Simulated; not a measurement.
# O4Co2Li2, a composed functional: a self-consistent calculation at fixed positions

Program: an electronic-structure code (development build), plane waves with its own PAW datasets. The cell is strained, with displaced atoms. It was generated, and needn't be a real material.

## Input

Lengths are in Å, energies in eV and positions fractional. Keys for the starting density, mixing and convergence are left out.

```yaml
crystal:
  lattice:
    - [4.403327, 2.535249, -0.033525]
    - [-1.446763, 2.498855, 0.022421]
    - [1.421227, 0.86129, 4.761722]
  atoms:
    - { symbol: O, position: [0.266295, 0.530689, 0.664162] }
    - { symbol: O, position: [0.768658, 0.005274, 0.714808] }
    - { symbol: O, position: [0.23616, 0.96698, 0.309006] }
    - { symbol: O, position: [0.711247, 0.485457, 0.309836] }
    - { symbol: Co, position: [0.992273, 0.000279, 0.030224] }
    - { symbol: Co, position: [0.508813, 0.513097, 0.985743] }
    - { symbol: Li, position: [0.040076, 0.521985, 0.484101] }
    - { symbol: Li, position: [0.508312, 0.014327, 0.501565] }
kpoints:
  mp_grid: { grid: [4, 6, 4], shift: [0.0, 0.0, 0.0] }
magnetization:
  spin_polarized: false
scf:
  occupations: { method: tetrahedron }
  lower_state_search: "off"
hamiltonian:
  pseudopotentials: { kind: paw }
  xc: { exchange: { b88: 0.25, slater: 0.75 }, correlation: pbe }
basis:
  ecutwfc: 420
```

## Result

- Free energy: -12723.8357 eV per cell, -1590.4795 eV per atom (its zero depends on the PAW datasets)
- Valence electrons: 64
- k-points at the start of the run: 52
- Spin: not polarised

Electrons near each atom are the smooth valence density's integral over a sphere (radii in Å: O 0.95, Co 1.39, Li 1.40). The spheres may overlap, only waves up to 11 Å⁻¹ are summed, and the values aren't ionic charges.

| Atom | Electrons |
|---|---|
| O 1 | 5.46 |
| O 2 | 5.45 |
| O 3 | 5.49 |
| O 4 | 5.47 |
| Co 5 | 16.27 |
| Co 6 | 16.34 |
| Li 7 | 5.34 |
| Li 8 | 4.98 |

Long-wave Fourier components of the smooth valence density, as its integral over the cell times exp(-iG·r), in electrons:

| h k l | d, Å | Re | Im |
|---|---|---|---|
| 1 0 0 | 4.808 | -0.81 | 0.87 |
| 0 0 1 | 4.772 | 16.6 | -1.81 |
| 1 0 1 | 4.117 | -0.37 | 0.13 |
| 1 0 -1 | 2.945 | 0.85 | 5.87 |
| 0 1 0 | 2.887 | 0.06 | 2.25 |
| 2 0 1 | 2.496 | 20.6 | -0.26 |
| 0 1 1 | 2.487 | 0.82 | -2.07 |
| 1 -1 0 | 2.483 | 19.0 | 1.03 |
| 1 0 2 | 2.480 | -2.02 | -6.72 |
| 1 1 0 | 2.467 | 22.8 | 0.07 |
| 0 1 -1 | 2.453 | 1.12 | 2.71 |
| 2 0 0 | 2.404 | 11.0 | -1.93 |
| 0 0 2 | 2.386 | 13.9 | -1.65 |
| 1 1 1 | 2.372 | 10.6 | -3.55 |

This state isn't known to be the ground state.
